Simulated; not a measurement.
# Ce2Zr2Bi4, a composed functional: a self-consistent calculation at fixed positions

Program: an electronic-structure code (development build), plane waves with its own PAW datasets. The cell is a known structure type with other elements put in, at an estimated volume. It was generated, and needn't be a real material.

## Input

Lengths are in Å, energies in eV and positions fractional. Keys for the starting density, mixing and convergence are left out.

```yaml
crystal:
  lattice:
    - [0.0, 4.69066824, 0.0]
    - [4.69066824, 0.0, 0.0]
    - [2.34533463, 2.34533463, -11.84444975]
  atoms:
    - { symbol: Ce, position: [0.75, 0.25, 0.5] }
    - { symbol: Ce, position: [0.25, 0.75, 0.5] }
    - { symbol: Zr, position: [0.1143, 0.1143, 0.7714] }
    - { symbol: Zr, position: [0.8857, 0.8857, 0.2286] }
    - { symbol: Bi, position: [0.3265, 0.3265, 0.347] }
    - { symbol: Bi, position: [0.6735, 0.6735, 0.653] }
    - { symbol: Bi, position: [0.5, 0.0, 0.0] }
    - { symbol: Bi, position: [0.0, 0.5, 0.0] }
kpoints:
  mp_grid: { grid: [4, 4, 2], shift: [0.0, 0.0, 0.0] }
magnetization:
  spin_polarized: false
scf:
  occupations: { method: gaussian, width: 0.0222 }
  lower_state_search: standard
hamiltonian:
  pseudopotentials: { kind: paw }
  xc: { exchange: r2scan, correlation: pbesol }
basis:
  ecutwfc: 500
```

## Result

- Free energy: -71304.9416 eV per cell, -8913.1177 eV per atom (its zero depends on the PAW datasets)
- Energy extrapolated to zero smearing: -71304.9398 eV per cell
- Valence electrons: 108
- k-points at the start of the run: 14
- Spin: not polarised

Electrons near each atom are the smooth valence density's integral over a sphere (radii in Å: Ce 1.40, Zr 1.40, Bi 1.40). The spheres may overlap, only waves up to 11 Å⁻¹ are summed, and the values aren't ionic charges.

| Atom | Electrons |
|---|---|
| Ce 1 | 9.56 |
| Ce 2 | 9.56 |
| Zr 3 | 9.60 |
| Zr 4 | 9.60 |
| Bi 5 | 13.12 |
| Bi 6 | 13.12 |
| Bi 7 | 12.79 |
| Bi 8 | 12.79 |

Long-wave Fourier components of the smooth valence density, as its integral over the cell times exp(-iG·r), in electrons:

| h k l | d, Å | Re | Im |
|---|---|---|---|
| 0 0 1 | 11.844 | -7.14 | 0.00 |
| 0 0 2 | 5.922 | 16.1 | 0.00 |
| 0 1 0 | 4.601 | 2.29 | 0.00 |
| 0 1 1 | 4.601 | 2.29 | 0.00 |
| 1 0 0 | 4.601 | 2.29 | 0.00 |
| 1 0 1 | 4.601 | 2.29 | 0.00 |
| 0 1 -1 | 4.033 | 11.8 | 0.00 |
| 1 0 -1 | 4.033 | 11.8 | 0.00 |
| 0 1 2 | 4.033 | 11.8 | 0.00 |
| 1 0 2 | 4.033 | 11.8 | 0.00 |
| 0 0 3 | 3.948 | 20.7 | 0.00 |
| 0 1 -2 | 3.333 | -23.3 | 0.00 |
| 1 0 -2 | 3.333 | -23.3 | 0.00 |
| 0 1 3 | 3.333 | -23.3 | 0.00 |

This state isn't known to be the ground state.
